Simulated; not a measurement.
# ScV2O8K3, LDA: a self-consistent calculation at fixed positions

Program: an electronic-structure code (development build), plane waves with its own PAW datasets. The cell is strained, with displaced atoms. It was generated, and needn't be a real material.

## Input

Lengths are in Å, energies in eV and positions fractional. Keys for the starting density, mixing and convergence are left out.

```yaml
crystal:
  lattice:
    - [5.70879873, 0.0107991, -0.00182116]
    - [-2.84504707, 4.93600594, 0.00810125]
    - [-0.00236172, 0.01076757, 7.38797711]
  atoms:
    - { symbol: Sc, position: [0.02487643, 0.00737823, 0.50145327] }
    - { symbol: V, position: [0.66013092, 0.32694701, 0.74377147] }
    - { symbol: V, position: [0.33076639, 0.66368857, 0.25527295] }
    - { symbol: O, position: [0.65468451, 0.33472718, 0.95987457] }
    - { symbol: O, position: [0.35200053, 0.67310957, 0.03738292] }
    - { symbol: O, position: [0.34887214, 0.19079522, 0.66509474] }
    - { symbol: O, position: [0.82555219, 0.15063864, 0.66229329] }
    - { symbol: O, position: [0.8183216, 0.65804679, 0.66696724] }
    - { symbol: O, position: [0.16373633, 0.33328732, 0.33576354] }
    - { symbol: O, position: [0.16018612, 0.82838431, 0.32419109] }
    - { symbol: O, position: [0.63694065, 0.82760808, 0.33166099] }
    - { symbol: K, position: [0.6648856, 0.32725329, 0.29770564] }
    - { symbol: K, position: [0.33493719, 0.67669398, 0.69850348] }
    - { symbol: K, position: [0.01602984, 0.01147498, 0.0091068] }
kpoints:
  mp_grid: { grid: [4, 4, 3], shift: [0.0, 0.5, 0.5] }
magnetization:
  spin_polarized: false
scf:
  occupations: { method: cold, width: 0.0677 }
  lower_state_search: "off"
hamiltonian:
  pseudopotentials: { kind: paw }
  xc: lda
basis:
  ecutwfc: 420
```

## Result

- Free energy: -16756.5221 eV per cell, -1196.8944 eV per atom (its zero depends on the PAW datasets)
- Energy extrapolated to zero smearing: -16756.5221 eV per cell
- Valence electrons: 112
- k-points at the start of the run: 24
- Spin: not polarised

Electrons near each atom are the smooth valence density's integral over a sphere (radii in Å: Sc 1.40, V 1.40, O 0.95, K 1.40). The spheres may overlap, only waves up to 11 Å⁻¹ are summed, and the values aren't ionic charges.

| Atom | Electrons |
|---|---|
| Sc 1 | 10.15 |
| V 2 | 15.28 |
| V 3 | 15.52 |
| O 4 | 5.74 |
| O 5 | 5.72 |
| O 6 | 5.80 |
| O 7 | 5.67 |
| O 8 | 5.70 |
| O 9 | 5.73 |
| O 10 | 5.73 |
| O 11 | 5.77 |
| K 12 | 7.89 |
| K 13 | 7.89 |
| K 14 | 7.80 |

Long-wave Fourier components of the smooth valence density, as its integral over the cell times exp(-iG·r), in electrons:

| h k l | d, Å | Re | Im |
|---|---|---|---|
| 0 0 1 | 7.388 | -13.6 | -0.58 |
| 1 0 0 | 4.951 | -5.13 | -1.95 |
| 0 1 0 | 4.941 | -2.00 | -1.01 |
| 1 -1 0 | 4.935 | -1.88 | -0.39 |
| 1 0 1 | 4.115 | -24.1 | -0.84 |
| 0 1 1 | 4.113 | 10.4 | 0.42 |
| 1 0 -1 | 4.111 | 10.6 | 1.72 |
| 1 -1 -1 | 4.108 | -22.7 | -0.96 |
| 0 1 -1 | 4.102 | -23.1 | 0.56 |
| 1 -1 1 | 4.100 | 10.7 | 0.82 |
| 0 0 2 | 3.694 | -21.3 | -1.46 |
| 0 1 2 | 2.963 | 17.9 | -1.91 |
| 1 0 2 | 2.962 | 17.1 | -1.28 |
| 1 -1 -2 | 2.960 | 17.2 | 0.97 |

This state isn't known to be the ground state.
